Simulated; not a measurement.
# O6PbP2, r2SCAN: a self-consistent calculation at fixed positions

Program: an electronic-structure code (development build), plane waves with its own PAW datasets. The cell is a known structure type with other elements put in, then strained and with its atoms displaced. It was generated, and needn't be a real material.

## Input

Lengths are in Å, energies in eV and positions fractional. Keys for the starting density, mixing and convergence are left out.

```yaml
crystal:
  lattice:
    - [2.526623, 4.468807, 0.022663]
    - [-2.521601, 4.465908, -0.003574]
    - [0.026626, 0.011184, 5.090527]
  atoms:
    - { symbol: O, position: [0.369022, 0.624747, 0.27483] }
    - { symbol: O, position: [0.004606, 0.358455, 0.299295] }
    - { symbol: O, position: [0.621503, 0.015794, 0.299601] }
    - { symbol: O, position: [0.983904, 0.619028, 0.704121] }
    - { symbol: O, position: [0.566122, 0.392257, 0.698671] }
    - { symbol: O, position: [0.380467, 0.994618, 0.689309] }
    - { symbol: Pb, position: [0.005203, 0.002525, 0.00313] }
    - { symbol: P, position: [0.331116, 0.319007, 0.50135] }
    - { symbol: P, position: [0.66079, 0.667728, 0.502907] }
kpoints:
  mp_grid: { grid: [4, 4, 4], shift: [0.5, 0.0, 0.5] }
magnetization:
  spin_polarized: false
scf:
  occupations: { method: fermi_dirac, width: 0.0145 }
  lower_state_search: "off"
hamiltonian:
  pseudopotentials: { kind: paw }
  xc: r2scan
basis:
  ecutwfc: 500
```

## Result

- Free energy: -16848.0227 eV per cell, -1872.0025 eV per atom (its zero depends on the PAW datasets)
- Energy extrapolated to zero smearing: -16848.0227 eV per cell
- Valence electrons: 60
- k-points at the start of the run: 32
- Spin: not polarised

Electrons near each atom are the smooth valence density's integral over a sphere (radii in Å: O 0.95, Pb 1.40, P 1.39). The spheres may overlap, only waves up to 11 Å⁻¹ are summed, and the values aren't ionic charges.

| Atom | Electrons |
|---|---|
| O 1 | 5.60 |
| O 2 | 5.66 |
| O 3 | 5.69 |
| O 4 | 5.66 |
| O 5 | 5.71 |
| O 6 | 5.76 |
| Pb 7 | 11.84 |
| P 8 | 6.09 |
| P 9 | 5.46 |

Long-wave Fourier components of the smooth valence density, as the integral over the cell of the density times exp(-iG·r), in electrons:

| h k l | d, Å | Re | Im |
|---|---|---|---|
| 0 0 1 | 5.090 | -4.98 | -0.46 |
| 1 1 0 | 4.467 | 2.77 | 0.39 |
| 1 0 0 | 4.397 | 1.68 | -1.69 |
| 0 1 0 | 4.393 | 3.03 | -0.70 |
| 1 1 1 | 3.365 | 11.6 | -1.62 |
| 1 1 -1 | 3.350 | 12.7 | 1.08 |
| 1 0 1 | 3.346 | 11.7 | -1.18 |
| 0 1 -1 | 3.337 | 11.2 | 1.53 |
| 0 1 1 | 3.314 | 9.03 | -0.29 |
| 1 0 -1 | 3.309 | 11.1 | 0.84 |
| 2 1 0 | 2.566 | -4.57 | -3.65 |
| 1 2 0 | 2.564 | -2.12 | -0.39 |
| 0 0 2 | 2.545 | -11.2 | -1.69 |
| 1 -1 0 | 2.524 | -1.46 | 0.32 |

This state isn't known to be the ground state.
